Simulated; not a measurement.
# EuAg4In8, r2SCAN: a self-consistent calculation at fixed positions

Program: an electronic-structure code (development build), plane waves with its own PAW datasets. The cell is strained, with displaced atoms. It was generated, and needn't be a real material.

## Input

Lengths are in Å, energies in eV and positions fractional. Keys for the starting density, mixing and convergence are left out.

```yaml
crystal:
  lattice:
    - [-0.068097, 0.082567, 5.594712]
    - [4.926969, -4.651297, 2.669029]
    - [4.916251, 4.572482, -2.785031]
  atoms:
    - { symbol: Eu, position: [0.995533, 0.974183, 0.998995], spin: 7.0 }
    - { symbol: Ag, position: [0.526184, 0.993412, 0.498508] }
    - { symbol: Ag, position: [0.48906, 0.511711, 0.009058] }
    - { symbol: Ag, position: [0.993029, 0.98505, 0.492668] }
    - { symbol: Ag, position: [0.988484, 0.501921, 0.98705] }
    - { symbol: In, position: [0.002006, 0.353918, 0.341001] }
    - { symbol: In, position: [0.332088, 0.668139, 0.345029] }
    - { symbol: In, position: [0.992335, 0.644105, 0.647209] }
    - { symbol: In, position: [0.678262, 0.337767, 0.667191] }
    - { symbol: In, position: [0.471453, 0.823066, 0.787712] }
    - { symbol: In, position: [0.267265, 0.204833, 0.787951] }
    - { symbol: In, position: [0.493359, 0.195945, 0.193489] }
    - { symbol: In, position: [0.697056, 0.766021, 0.209827] }
kpoints:
  mp_grid: { grid: [4, 3, 3], shift: [0.0, 0.5, 0.5] }
magnetization:
  spin_polarized: true
scf:
  occupations: { method: fermi_dirac }
  lower_state_search: "off"
hamiltonian:
  pseudopotentials: { kind: paw }
  xc: r2scan
basis:
  ecutwfc: 500
```

## Result

- Free energy: -84090.5432 eV per cell, -6468.5033 eV per atom (its zero depends on the PAW datasets)
- Energy extrapolated to zero smearing: -84090.4786 eV per cell
- Valence electrons: 197
- k-points at the start of the run: 19
- Spin: collinear
- Total spin moment of the cell: about 7.0 μB

Electrons near each atom are the smooth valence density's integral over a sphere (radii in Å: Eu 1.40, Ag 1.40, In 1.40). The spheres may overlap, only waves up to 11 Å⁻¹ are summed, and the values aren't ionic charges. The spin moments are the program's own, from other spheres that don't overlap.

| Atom | Electrons | Spin moment, μB |
|---|---|---|
| Eu 1 | 14.89 | 6.81 |
| Ag 2 | 18.32 | 0.00 |
| Ag 3 | 18.31 | 0.00 |
| Ag 4 | 18.33 | 0.00 |
| Ag 5 | 18.29 | 0.00 |
| In 6 | 11.54 | -0.01 |
| In 7 | 11.59 | 0.00 |
| In 8 | 11.58 | -0.01 |
| In 9 | 11.54 | -0.01 |
| In 10 | 11.73 | 0.00 |
| In 11 | 11.71 | 0.00 |
| In 12 | 11.66 | 0.00 |
| In 13 | 11.73 | 0.00 |

Long-wave Fourier components of the smooth valence density, as its integral over the cell times exp(-iG·r), in electrons:

| h k l | d, Å | Re | Im |
|---|---|---|---|
| 0 1 0 | 6.814 | 2.18 | 6.25 |
| 0 0 1 | 6.707 | 1.77 | -0.03 |
| 0 1 1 | 4.920 | -31.8 | 0.77 |
| 1 0 -1 | 4.912 | -5.33 | -6.84 |
| 1 0 0 | 4.856 | -0.43 | 1.68 |
| 1 1 0 | 4.813 | -6.27 | -0.18 |
| 1 1 -1 | 4.731 | -3.19 | -0.80 |
| 0 1 -1 | 4.651 | -37.8 | -2.22 |
| 1 -1 -1 | 3.507 | 6.57 | 0.82 |
| 1 -1 0 | 3.436 | 0.02 | 0.49 |
| 1 0 -2 | 3.431 | 3.70 | -2.38 |
| 1 1 1 | 3.408 | 7.17 | -3.78 |
| 0 2 0 | 3.407 | 25.5 | 3.62 |
| 1 2 0 | 3.390 | 6.68 | 9.35 |

This state isn't known to be the ground state.
